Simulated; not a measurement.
# Ba4Ge2S8, PBE: a self-consistent calculation at fixed positions

Program: an electronic-structure code (development build), plane waves with its own PAW datasets. The cell is a known structure type with other elements put in, at an estimated volume. It was generated, and needn't be a real material.

## Input

Lengths are in Å, energies in eV and positions fractional. Keys for the starting density, mixing and convergence are left out.

```yaml
crystal:
  lattice:
    - [6.694014, 0.0, 0.0]
    - [0.0, 6.787787, 0.0]
    - [-2.877408, 0.0, 8.293064]
  atoms:
    - { symbol: Ba, position: [0.2854, 0.25, 0.07688] }
    - { symbol: Ba, position: [0.7146, 0.75, 0.92312] }
    - { symbol: Ba, position: [0.21266, 0.25, 0.5458] }
    - { symbol: Ba, position: [0.78734, 0.75, 0.4542] }
    - { symbol: Ge, position: [0.79291, 0.25, 0.71097] }
    - { symbol: Ge, position: [0.20709, 0.75, 0.28903] }
    - { symbol: S, position: [0.63161, 0.25, 0.44204] }
    - { symbol: S, position: [0.36839, 0.75, 0.55796] }
    - { symbol: S, position: [0.98951, 0.49117, 0.22706] }
    - { symbol: S, position: [0.01049, 0.99117, 0.77294] }
    - { symbol: S, position: [0.01049, 0.50883, 0.77294] }
    - { symbol: S, position: [0.98951, 0.00883, 0.22706] }
    - { symbol: S, position: [0.5857, 0.25, 0.86643] }
    - { symbol: S, position: [0.4143, 0.75, 0.13357] }
kpoints:
  mp_grid: { grid: [3, 3, 2], shift: [0.5, 0.5, 0.5] }
magnetization:
  spin_polarized: false
scf:
  occupations: { method: fermi_dirac }
  lower_state_search: "off"
hamiltonian:
  pseudopotentials: { kind: paw }
  xc: pbe
basis:
  ecutwfc: 420
```

## Result

- Free energy: -39625.3055 eV per cell, -2830.3790 eV per atom (its zero depends on the PAW datasets)
- Energy extrapolated to zero smearing: -39625.3055 eV per cell
- Valence electrons: 116
- k-points at the start of the run: 6
- Spin: not polarised

Electrons near each atom are the smooth valence density's integral over a sphere (radii in Å: Ba 1.40, Ge 1.40, S 1.32). The spheres may overlap, only waves up to 11 Å⁻¹ are summed, and the values aren't ionic charges.

| Atom | Electrons |
|---|---|
| Ba 1 | 7.34 |
| Ba 2 | 7.34 |
| Ba 3 | 7.36 |
| Ba 4 | 7.36 |
| Ge 5 | 13.36 |
| Ge 6 | 13.36 |
| S 7 | 5.33 |
| S 8 | 5.33 |
| S 9 | 5.38 |
| S 10 | 5.38 |
| S 11 | 5.38 |
| S 12 | 5.38 |
| S 13 | 5.36 |
| S 14 | 5.36 |

Long-wave Fourier components of the smooth valence density, as its integral over the cell times exp(-iG·r), in electrons:

| h k l | d, Å | Re | Im |
|---|---|---|---|
| 0 0 1 | 8.293 | -7.42 | 0.00 |
| 1 0 0 | 6.324 | 11.6 | 0.00 |
| 1 0 -1 | 6.081 | 21.5 | 0.00 |
| 0 1 1 | 5.253 | 23.6 | 0.00 |
| 0 1 -1 | 5.253 | -23.6 | 0.00 |
| 1 1 0 | 4.627 | 9.71 | 0.00 |
| 1 -1 0 | 4.627 | -9.71 | 0.00 |
| 1 1 -1 | 4.529 | -10.9 | 0.00 |
| 1 -1 -1 | 4.529 | 10.9 | 0.00 |
| 1 0 1 | 4.383 | -26.3 | 0.00 |
| 0 0 2 | 4.146 | -14.6 | 0.00 |
| 1 0 -2 | 4.146 | -11.1 | 0.00 |
| 1 1 1 | 3.682 | -3.37 | 0.00 |
| 1 -1 1 | 3.682 | 3.37 | 0.00 |

This state isn't known to be the ground state.
